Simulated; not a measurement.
# W2Li2F8Ni, r2SCAN: a self-consistent calculation at fixed positions

Program: an electronic-structure code (development build), plane waves with its own PAW datasets. The cell is a known structure type with other elements put in, then strained and with its atoms displaced. It was generated, and needn't be a real material.

## Input

Lengths are in Å, energies in eV and positions fractional. Keys for the starting density, mixing and convergence are left out.

```yaml
crystal:
  lattice:
    - [5.265377, -0.022243, -0.01927]
    - [-2.606054, 5.465023, 0.019472]
    - [0.130688, 2.367137, 5.795754]
  atoms:
    - { symbol: W, position: [0.287794, 0.563737, 0.630754] }
    - { symbol: W, position: [0.739511, 0.463222, 0.364636] }
    - { symbol: Li, position: [0.996861, 0.066607, 0.262383] }
    - { symbol: Li, position: [0.979696, 0.930861, 0.73163] }
    - { symbol: F, position: [0.991583, 0.230585, 0.925831] }
    - { symbol: F, position: [0.072488, 0.811896, 0.053283] }
    - { symbol: F, position: [0.520797, 0.749288, 0.818167] }
    - { symbol: F, position: [0.524621, 0.258882, 0.197946] }
    - { symbol: F, position: [0.563695, 0.742632, 0.32891] }
    - { symbol: F, position: [0.458891, 0.247306, 0.683242] }
    - { symbol: F, position: [0.02352, 0.727182, 0.546532] }
    - { symbol: F, position: [0.974199, 0.28679, 0.433244] }
    - { symbol: Ni, position: [0.51145, 0.036902, 0.015495] }
kpoints:
  mp_grid: { grid: [4, 4, 3], shift: [0.5, 0.0, 0.5] }
magnetization:
  spin_polarized: false
scf:
  occupations: { method: fermi_dirac }
  lower_state_search: "off"
hamiltonian:
  pseudopotentials: { kind: paw }
  xc: r2scan
basis:
  ecutwfc: 500
```

## Result

- Free energy: -33525.2801 eV per cell, -2578.8677 eV per atom (its zero depends on the PAW datasets)
- Energy extrapolated to zero smearing: -33525.0724 eV per cell
- Valence electrons: 108
- k-points at the start of the run: 24
- Spin: not polarised

Electrons near each atom are the smooth valence density's integral over a sphere (radii in Å: W 1.40, Li 1.40, F 0.96, Ni 1.38). The spheres may overlap, only waves up to 11 Å⁻¹ are summed, and the values aren't ionic charges.

| Atom | Electrons |
|---|---|
| W 1 | 12.53 |
| W 2 | 12.70 |
| Li 3 | 2.84 |
| Li 4 | 2.79 |
| F 5 | 6.73 |
| F 6 | 6.72 |
| F 7 | 6.75 |
| F 8 | 6.80 |
| F 9 | 6.79 |
| F 10 | 6.75 |
| F 11 | 6.78 |
| F 12 | 6.81 |
| Ni 13 | 17.32 |

Long-wave Fourier components of the smooth valence density, as its integral over the cell times exp(-iG·r), in electrons:

| h k l | d, Å | Re | Im |
|---|---|---|---|
| 0 0 1 | 5.792 | -0.35 | -1.77 |
| 0 1 0 | 5.045 | -0.24 | -2.22 |
| 0 1 1 | 4.817 | 26.6 | -5.46 |
| 1 -1 0 | 4.679 | -14.6 | -2.93 |
| 1 0 0 | 4.657 | -14.4 | 1.98 |
| 1 0 1 | 4.022 | 3.43 | -0.83 |
| 1 -1 -1 | 3.965 | 3.19 | -4.79 |
| 1 -1 1 | 3.383 | -23.2 | 0.60 |
| 1 0 -1 | 3.333 | -27.6 | -1.29 |
| 0 1 -1 | 3.243 | 33.5 | -4.00 |
| 0 1 2 | 3.064 | 14.9 | -4.45 |
| 1 1 1 | 2.951 | -21.0 | 3.24 |
| 1 -2 -1 | 2.939 | -24.2 | -7.22 |
| 0 0 2 | 2.896 | 9.58 | 0.45 |

This state isn't known to be the ground state.
